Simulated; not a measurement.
# B2Ir3, BLYP: a self-consistent calculation at fixed positions

Program: an electronic-structure code (development build), plane waves with its own PAW datasets. The cell is a crystal's, with a point defect. It was generated, and needn't be a real material.

## Input

Lengths are in Å, energies in eV and positions fractional. Keys for the starting density, mixing and convergence are left out.

```yaml
crystal:
  lattice:
    - [5.305926, -0.003029, -0.002314]
    - [2.655589, -4.636066, -0.033105]
    - [0.065029, -0.021158, -3.134853]
  atoms:
    - { symbol: B, position: [0.338375, 0.329126, 0.996116] }
    - { symbol: B, position: [0.666082, 0.667662, 0.999001] }
    - { symbol: Ir, position: [0.496747, 0.500521, 0.485306], spin: 1, spin_axis: [0.02074, -0.00675, -0.99976] }
    - { symbol: Ir, position: [0.006244, 0.500796, 0.501586], spin: -1, spin_axis: [0.02074, -0.00675, -0.99976] }
    - { symbol: Ir, position: [0.489577, 0.008035, 0.50178], spin: 1, spin_axis: [0.02074, -0.00675, -0.99976] }
kpoints:
  mp_grid: { grid: [4, 4, 6], shift: [0.5, 0.5, 0.0] }
magnetization:
  noncollinear: true
  spin_orbit: false
scf:
  occupations: { method: fermi_dirac, width: 0.0169 }
hamiltonian:
  pseudopotentials: { kind: paw }
  xc: blyp
basis:
  ecutwfc: 420
```

## Result

- Free energy: -36193.3091 eV per cell, -7238.6618 eV per atom (its zero depends on the PAW datasets)
- Energy extrapolated to zero smearing: -36193.3058 eV per cell
- Valence electrons: 57
- k-points at the start of the run: 48
- Spin: spinor wavefunctions
- Total spin moment of the cell: about (0.0, 0.0, -0.4) μB

Electrons near each atom are the smooth valence density's integral over a sphere (radii in Å: B 1.15, Ir 1.40). The spheres may overlap, only waves up to 11 Å⁻¹ are summed, and the values aren't ionic charges. The spin moments are the program's own, under a smooth weight round each atom that overlaps its neighbours', so an atom can show some of a neighbour's spin and they needn't add up to the total.

| Atom | Electrons | Spin moment (x, y, z), μB |
|---|---|---|
| B 1 | 3.28 | 0.00, 0.00, -0.02 |
| B 2 | 3.15 | 0.00, 0.00, -0.01 |
| Ir 3 | 16.26 | 0.00, 0.00, -0.09 |
| Ir 4 | 16.24 | 0.00, 0.00, -0.12 |
| Ir 5 | 16.25 | 0.00, 0.00, -0.08 |

Long-wave Fourier components of the smooth valence density, as its integral over the cell times exp(-iG·r), in electrons:

| h k l | d, Å | Re | Im |
|---|---|---|---|
| 0 1 0 | 4.634 | -15.3 | -0.61 |
| 1 1 0 | 4.606 | -15.3 | 0.64 |
| 1 0 0 | 4.602 | -15.3 | -1.64 |
| 0 0 1 | 3.135 | -28.1 | -0.69 |
| 1 2 0 | 2.671 | -6.64 | -0.19 |
| 1 -1 0 | 2.669 | -6.60 | -0.55 |
| 2 1 0 | 2.652 | -6.58 | 1.05 |
| 1 1 1 | 2.622 | 7.49 | -1.40 |
| 0 1 1 | 2.613 | 7.48 | 1.15 |
| 1 0 1 | 2.605 | 7.35 | 1.86 |
| 0 1 -1 | 2.580 | 7.32 | -0.43 |
| 1 0 -1 | 2.577 | 7.24 | 0.32 |
| 1 1 -1 | 2.562 | 7.32 | 0.60 |
| 0 2 0 | 2.317 | 20.9 | -0.89 |

This state isn't known to be the ground state.
